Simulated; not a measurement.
# SnTl2As2S6, PBE: a self-consistent calculation at fixed positions

Program: an electronic-structure code (development build), plane waves with its own PAW datasets. The cell is a slab in vacuum. It was generated, and needn't be a real material.

## Input

Lengths are in Å, energies in eV and positions fractional. Keys for the starting density, mixing and convergence are left out.

```yaml
crystal:
  lattice:
    - [9.829336, 0.0, 0.0]
    - [-2.514472, -6.498487, 0.0]
    - [0.0, 0.0, 17.4714343]
  atoms:
    - { symbol: Sn, position: [0.111006, 0.005563, 0.43203944] }
    - { symbol: Tl, position: [0.769062, 0.282971, 0.44886732] }
    - { symbol: Tl, position: [0.456405, 0.592685, 0.40436257] }
    - { symbol: As, position: [0.408978, 0.100705, 0.58274864] }
    - { symbol: As, position: [0.149789, 0.449276, 0.52137586] }
    - { symbol: S, position: [0.35786, 0.122317, 0.43770577] }
    - { symbol: S, position: [0.575644, 0.416475, 0.59761988] }
    - { symbol: S, position: [0.509442, 0.874804, 0.5699497] }
    - { symbol: S, position: [0.850396, 0.797475, 0.40238012] }
    - { symbol: S, position: [0.011037, 0.17058, 0.52663403] }
    - { symbol: S, position: [0.004766, 0.664058, 0.53738839] }
kpoints:
  mp_grid: { grid: [2, 3, 1], shift: [0.5, 0.5, 0.0] }
magnetization:
  spin_polarized: false
scf:
  occupations: { method: fermi_dirac }
hamiltonian:
  pseudopotentials: { kind: paw }
  xc: pbe
basis:
  ecutwfc: 420
```

## Result

- Free energy: -44035.0718 eV per cell, -4003.1883 eV per atom (its zero depends on the PAW datasets)
- Energy extrapolated to zero smearing: -44034.9950 eV per cell
- Valence electrons: 106
- k-points at the start of the run: 3
- Spin: not polarised

Electrons near each atom are the smooth valence density's integral over a sphere (radii in Å: Sn 1.40, Tl 1.40, As 1.40, S 1.32). The spheres may overlap, only waves up to 11 Å⁻¹ are summed, and the values aren't ionic charges.

| Atom | Electrons |
|---|---|
| Sn 1 | 12.32 |
| Tl 2 | 11.10 |
| Tl 3 | 11.09 |
| As 4 | 14.09 |
| As 5 | 14.30 |
| S 6 | 5.31 |
| S 7 | 5.16 |
| S 8 | 5.25 |
| S 9 | 5.09 |
| S 10 | 5.70 |
| S 11 | 5.07 |

Long-wave Fourier components of the smooth valence density, as its integral over the cell times exp(-iG·r), in electrons:

| h k l | d, Å | Re | Im |
|---|---|---|---|
| 0 0 1 | 17.471 | -94.2 | -4.70 |
| 1 0 0 | 9.167 | -3.42 | -16.1 |
| 0 0 2 | 8.736 | 64.0 | 7.07 |
| 1 0 1 | 8.117 | 3.32 | 8.72 |
| 1 0 -1 | 8.117 | -3.24 | 21.7 |
| 1 -1 0 | 6.528 | 1.43 | -7.12 |
| 0 1 0 | 6.498 | 2.81 | -14.8 |
| 1 0 2 | 6.324 | 2.30 | -2.10 |
| 1 0 -2 | 6.324 | 14.3 | -22.9 |
| 1 -1 1 | 6.115 | 4.58 | -5.35 |
| 1 -1 -1 | 6.115 | -3.42 | 15.3 |
| 0 1 1 | 6.091 | 3.42 | 15.6 |
| 0 1 -1 | 6.091 | -7.43 | 13.5 |
| 0 0 3 | 5.824 | -27.6 | -6.24 |

This state isn't known to be the ground state.
